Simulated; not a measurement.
# Fe8C3N4, a composed functional: a self-consistent calculation at fixed positions

Program: an electronic-structure code (development build), plane waves with its own PAW datasets. The cell is a known structure type with other elements put in, at an estimated volume. It was generated, and needn't be a real material.

## Input

Lengths are in Å, energies in eV and positions fractional. Keys for the starting density, mixing and convergence are left out.

```yaml
crystal:
  lattice:
    - [3.05823639, 0.0, 0.0]
    - [-1.5291182, 2.64851261, 0.0]
    - [0.0, -1.76567241, 17.48652336]
  atoms:
    - { symbol: Fe, position: [0.6852, 0.3704, 0.0556] }
    - { symbol: Fe, position: [0.2268, 0.4536, 0.6804] }
    - { symbol: C, position: [0.1898, 0.3796, 0.5694] }
    - { symbol: Fe, position: [0.9365, 0.873, 0.8095] }
    - { symbol: Fe, position: [0.0633, 0.1266, 0.1899] }
    - { symbol: "N", position: [0.7212, 0.4424, 0.1636] }
    - { symbol: Fe, position: [0.8522, 0.7044, 0.5566] }
    - { symbol: C, position: [0.8112, 0.6224, 0.4336] }
    - { symbol: Fe, position: [0.315, 0.63, 0.945] }
    - { symbol: "N", position: [0.2788, 0.5576, 0.8364] }
    - { symbol: Fe, position: [0.1494, 0.2988, 0.4482] }
    - { symbol: "N", position: [0.0993, 0.1986, 0.2979] }
    - { symbol: C, position: [0.0, 0.0, 0.0] }
    - { symbol: "N", position: [0.9005, 0.801, 0.7015] }
    - { symbol: Fe, position: [0.7752, 0.5504, 0.3256] }
kpoints:
  mp_grid: { grid: [7, 7, 1], shift: [0.0, 0.0, 0.5] }
magnetization:
  spin_polarized: false
scf:
  occupations: { method: fermi_dirac }
  lower_state_search: "off"
hamiltonian:
  pseudopotentials: { kind: paw }
  xc: { exchange: { rpbe: 0.25, slater: 0.75 }, correlation: pbe }
basis:
  ecutwfc: 420
```

## Result

- Free energy: -37536.0481 eV per cell, -2502.4032 eV per atom (its zero depends on the PAW datasets)
- Energy extrapolated to zero smearing: -37535.8224 eV per cell
- Valence electrons: 160
- k-points at the start of the run: 16
- Spin: not polarised

Electrons near each atom are the smooth valence density's integral over a sphere (radii in Å: Fe 1.40, C 1.06, N 1.02). The spheres may overlap, only waves up to 11 Å⁻¹ are summed, and the values aren't ionic charges.

| Atom | Electrons |
|---|---|
| Fe 1 | 16.40 |
| Fe 2 | 17.17 |
| C 3 | 4.31 |
| Fe 4 | 17.05 |
| Fe 5 | 17.04 |
| N 6 | 5.06 |
| Fe 7 | 17.17 |
| C 8 | 4.32 |
| Fe 9 | 16.40 |
| N 10 | 5.05 |
| Fe 11 | 17.18 |
| N 12 | 5.05 |
| C 13 | 3.88 |
| N 14 | 5.12 |
| Fe 15 | 17.06 |

Long-wave Fourier components of the smooth valence density, as its integral over the cell times exp(-iG·r), in electrons:

| h k l | d, Å | Re | Im |
|---|---|---|---|
| 0 0 1 | 17.486 | -3.47 | 0.74 |
| 0 0 2 | 8.743 | 2.65 | -0.30 |
| 0 0 3 | 5.829 | 1.25 | -1.05 |
| 0 0 4 | 4.372 | 5.99 | 0.20 |
| 0 0 5 | 3.497 | 5.29 | 1.56 |
| 0 0 6 | 2.914 | 19.9 | -0.89 |
| 1 -1 0 | 2.645 | 33.9 | 0.07 |
| 0 1 -1 | 2.645 | 33.9 | 0.07 |
| 1 0 0 | 2.645 | 33.9 | -0.07 |
| 1 0 -1 | 2.635 | -30.5 | -0.37 |
| 1 -1 1 | 2.635 | -30.5 | 0.37 |
| 0 1 0 | 2.635 | -30.5 | 0.37 |
| 0 1 -2 | 2.596 | -0.16 | 0.09 |
| 1 0 1 | 2.596 | -0.16 | -0.09 |

This state isn't known to be the ground state.
